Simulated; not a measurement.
# Ir4P2, PBE: a self-consistent calculation at fixed positions

Program: an electronic-structure code (development build), plane waves with its own PAW datasets. The cell is strained, with displaced atoms. It was generated, and needn't be a real material.

## Input

Lengths are in Å, energies in eV and positions fractional. Keys for the starting density, mixing and convergence are left out.

```yaml
crystal:
  lattice:
    - [-2.84034, 0.001867, 2.83554]
    - [2.811875, 0.008069, 2.807075]
    - [0.006201, 5.64625, 0.009936]
  atoms:
    - { symbol: Ir, position: [0.055246, 0.527003, 0.275119] }
    - { symbol: Ir, position: [0.502465, 0.020844, 0.722038] }
    - { symbol: Ir, position: [0.026126, 0.542394, 0.738542] }
    - { symbol: Ir, position: [0.498163, 0.938281, 0.288224] }
    - { symbol: P, position: [0.983491, 0.964129, 0.005312] }
    - { symbol: P, position: [0.422591, 0.492243, 0.480971] }
kpoints:
  mp_grid: { grid: [5, 5, 3], shift: [0.5, 0.5, 0.0] }
magnetization:
  spin_polarized: false
scf:
  occupations: { method: fermi_dirac }
  lower_state_search: "off"
hamiltonian:
  pseudopotentials: { kind: paw }
  xc: pbe
basis:
  ecutwfc: 420
```

## Result

- Free energy: -49249.8407 eV per cell, -8208.3068 eV per atom (its zero depends on the PAW datasets)
- Energy extrapolated to zero smearing: -49249.7945 eV per cell
- Valence electrons: 78
- k-points at the start of the run: 38
- Spin: not polarised

Electrons near each atom are the smooth valence density's integral over a sphere (radii in Å: Ir 1.40, P 1.39). The spheres may overlap, only waves up to 11 Å⁻¹ are summed, and the values aren't ionic charges.

| Atom | Electrons |
|---|---|
| Ir 1 | 16.80 |
| Ir 2 | 16.22 |
| Ir 3 | 16.34 |
| Ir 4 | 16.55 |
| P 5 | 5.21 |
| P 6 | 7.38 |

Long-wave Fourier components of the smooth valence density, as its integral over the cell times exp(-iG·r), in electrons:

| h k l | d, Å | Re | Im |
|---|---|---|---|
| 0 0 1 | 5.646 | -9.29 | -0.19 |
| 1 0 0 | 4.013 | -0.63 | -7.33 |
| 0 1 0 | 3.973 | -0.54 | 8.95 |
| 1 0 1 | 3.273 | 3.59 | 2.51 |
| 1 0 -1 | 3.270 | 8.19 | 1.28 |
| 0 1 1 | 3.256 | 6.51 | 0.47 |
| 0 1 -1 | 3.243 | -2.18 | -1.84 |
| 1 -1 0 | 2.826 | -33.6 | 3.66 |
| 0 0 2 | 2.823 | -32.1 | 3.00 |
| 1 1 0 | 2.821 | -31.6 | 7.70 |
| 1 -1 -1 | 2.529 | -1.04 | -0.48 |
| 1 1 1 | 2.527 | 1.40 | -1.75 |
| 1 -1 1 | 2.525 | 11.5 | -2.34 |
| 1 1 -1 | 2.520 | 8.59 | 0.62 |

This state isn't known to be the ground state.
